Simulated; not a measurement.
# NbCrF5, PBE +U: a self-consistent calculation at fixed positions

Program: an electronic-structure code (development build), plane waves with its own PAW datasets. The cell is a crystal's, with a point defect. It was generated, and needn't be a real material.

## Input

Lengths are in Å, energies in eV and positions fractional. Keys for the starting density, mixing and convergence are left out.

```yaml
crystal:
  lattice:
    - [0.001573, 5.678615, -0.005628]
    - [5.673129, 0.001573, 0.0184]
    - [2.823314, 2.844387, -4.335984]
  atoms:
    - { symbol: Nb, position: [0.955311, 0.975369, 0.039289], spin: 1.0 }
    - { symbol: Cr, position: [0.493588, 0.490072, 0.001312], spin: -3.0 }
    - { symbol: F, position: [0.239458, 0.251925, 0.971803] }
    - { symbol: F, position: [0.230664, 0.744648, 0.02329] }
    - { symbol: F, position: [0.753626, 0.77704, 0.986438] }
    - { symbol: F, position: [0.77958, 0.237402, 0.00592] }
    - { symbol: F, position: [0.243104, 0.217465, 0.564209] }
kpoints:
  mp_grid: { grid: [4, 4, 4], shift: [0.5, 0.5, 0.5] }
magnetization:
  spin_polarized: true
scf:
  occupations: { method: cold, width: 0.2624 }
hamiltonian:
  pseudopotentials: { kind: paw }
  xc: pbe
  hubbard:
    sites: [{ species: Cr, l: d, u_eff: 1.52 }]
    projectors: all-electron-ortho-atomic
basis:
  ecutwfc: 420
```

## Result

- Free energy: -11972.3313 eV per cell, -1710.3330 eV per atom (its zero depends on the PAW datasets)
- Energy extrapolated to zero smearing: -11972.3133 eV per cell
- Valence electrons: 62
- k-points at the start of the run: 32
- Spin: collinear
- Total spin moment of the cell: about -2.9 μB

Electrons near each atom are the smooth valence density's integral over a sphere (radii in Å: Nb 1.40, Cr 1.40, F 0.96). The spheres may overlap, only waves up to 11 Å⁻¹ are summed, and the values aren't ionic charges. The spin moments are the program's own, from other spheres that don't overlap.

| Atom | Electrons | Spin moment, μB |
|---|---|---|
| Nb 1 | 12.17 | 0.41 |
| Cr 2 | 12.92 | -3.36 |
| F 3 | 6.74 | 0.01 |
| F 4 | 6.73 | 0.01 |
| F 5 | 6.80 | 0.02 |
| F 6 | 6.83 | 0.01 |
| F 7 | 6.68 | 0.02 |

Eigenvalues of the Hubbard occupation matrices (spin up; spin down):

- Cr 2 3d: 0.03 0.03 0.03 0.06 0.09; 0.49 0.90 0.98 0.98 0.99

Long-wave Fourier components of the smooth valence density, as its integral over the cell times exp(-iG·r), in electrons:

| h k l | d, Å | Re | Im |
|---|---|---|---|
| 0 1 0 | 4.764 | 0.44 | -5.66 |
| 1 0 1 | 4.757 | 2.53 | 5.81 |
| 1 0 0 | 4.748 | 0.46 | -4.53 |
| 0 1 1 | 4.736 | 1.75 | 4.89 |
| 0 0 1 | 4.342 | 38.7 | 0.77 |
| 1 1 1 | 4.014 | 25.4 | -0.01 |
| 1 -1 0 | 4.012 | 25.6 | 2.23 |
| 1 -1 1 | 2.956 | 11.0 | 6.49 |
| 1 1 0 | 2.953 | 9.94 | 3.46 |
| 1 1 2 | 2.943 | 11.3 | -0.36 |
| 1 -1 -1 | 2.938 | 10.3 | 0.78 |
| 2 0 1 | 2.839 | -0.32 | 0.69 |
| 0 2 1 | 2.837 | -0.26 | 1.80 |
| 0 1 -1 | 2.585 | -6.14 | 5.61 |

This state isn't known to be the ground state.
